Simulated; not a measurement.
# Ge2Hf2O8, PBE: a self-consistent calculation at fixed positions

Program: an electronic-structure code (development build), plane waves with its own PAW datasets. The cell is disordered. It was generated, and needn't be a real material.

## Input

Lengths are in Å, energies in eV and positions fractional. Keys for the starting density, mixing and convergence are left out.

```yaml
crystal:
  lattice:
    - [5.672723, -0.313952, -1.258429]
    - [0.337174, 5.313166, -0.561014]
    - [-0.637994, -0.349318, 4.346954]
  atoms:
    - { symbol: Ge, position: [0.120351, 0.144987, 0.003148] }
    - { symbol: Ge, position: [0.735013, 0.390598, 0.184517] }
    - { symbol: Hf, position: [0.211723, 0.491633, 0.628388] }
    - { symbol: Hf, position: [0.72882, 0.863759, 0.010519] }
    - { symbol: O, position: [0.969683, 0.868449, 0.585321] }
    - { symbol: O, position: [0.761786, 0.158691, 0.521854] }
    - { symbol: O, position: [0.461014, 0.052248, 0.30254] }
    - { symbol: O, position: [0.561015, 0.764838, 0.410362] }
    - { symbol: O, position: [0.545333, 0.198262, 0.709624] }
    - { symbol: O, position: [0.611665, 0.49038, 0.574486] }
    - { symbol: O, position: [0.384623, 0.437308, 0.195239] }
    - { symbol: O, position: [0.891538, 0.432902, 0.843313] }
kpoints:
  mp_grid: { grid: [4, 4, 5], shift: [0.5, 0.5, 0.5] }
magnetization:
  spin_polarized: false
scf:
  occupations: { method: fermi_dirac }
  lower_state_search: "off"
hamiltonian:
  pseudopotentials: { kind: paw }
  xc: pbe
basis:
  ecutwfc: 420
```

## Result

- Free energy: -44546.8948 eV per cell, -3712.2412 eV per atom (its zero depends on the PAW datasets)
- Energy extrapolated to zero smearing: -44546.7909 eV per cell
- Valence electrons: 128
- k-points at the start of the run: 40
- Spin: not polarised

Electrons near each atom are the smooth valence density's integral over a sphere (radii in Å: Ge 1.40, Hf 1.40, O 0.95). The spheres may overlap, only waves up to 11 Å⁻¹ are summed, and the values aren't ionic charges.

| Atom | Electrons |
|---|---|
| Ge 1 | 13.33 |
| Ge 2 | 13.58 |
| Hf 3 | 23.78 |
| Hf 4 | 23.83 |
| O 5 | 5.57 |
| O 6 | 5.63 |
| O 7 | 5.61 |
| O 8 | 5.55 |
| O 9 | 5.66 |
| O 10 | 5.69 |
| O 11 | 5.69 |
| O 12 | 5.69 |

Long-wave Fourier components of the smooth valence density, as the integral over the cell of the density times exp(-iG·r), in electrons:

| h k l | d, Å | Re | Im |
|---|---|---|---|
| 1 0 0 | 5.447 | -3.60 | 16.2 |
| 0 1 0 | 5.250 | -10.8 | -8.16 |
| 0 0 1 | 4.051 | 5.30 | 5.28 |
| 1 0 -1 | 3.989 | -7.69 | 6.40 |
| 1 -1 0 | 3.857 | 12.1 | 22.0 |
| 1 1 0 | 3.707 | -12.1 | 15.6 |
| 0 1 -1 | 3.556 | 21.9 | 10.9 |
| 1 1 -1 | 3.455 | 2.78 | -12.8 |
| 1 -1 -1 | 2.956 | 28.7 | 2.44 |
| 0 1 1 | 2.945 | 18.8 | -7.99 |
| 1 0 1 | 2.812 | 19.4 | 28.8 |
| 2 0 -1 | 2.751 | -20.0 | -0.58 |
| 2 0 0 | 2.723 | -26.5 | -19.2 |
| 1 -1 1 | 2.655 | 7.24 | -2.43 |

This state isn't known to be the ground state.
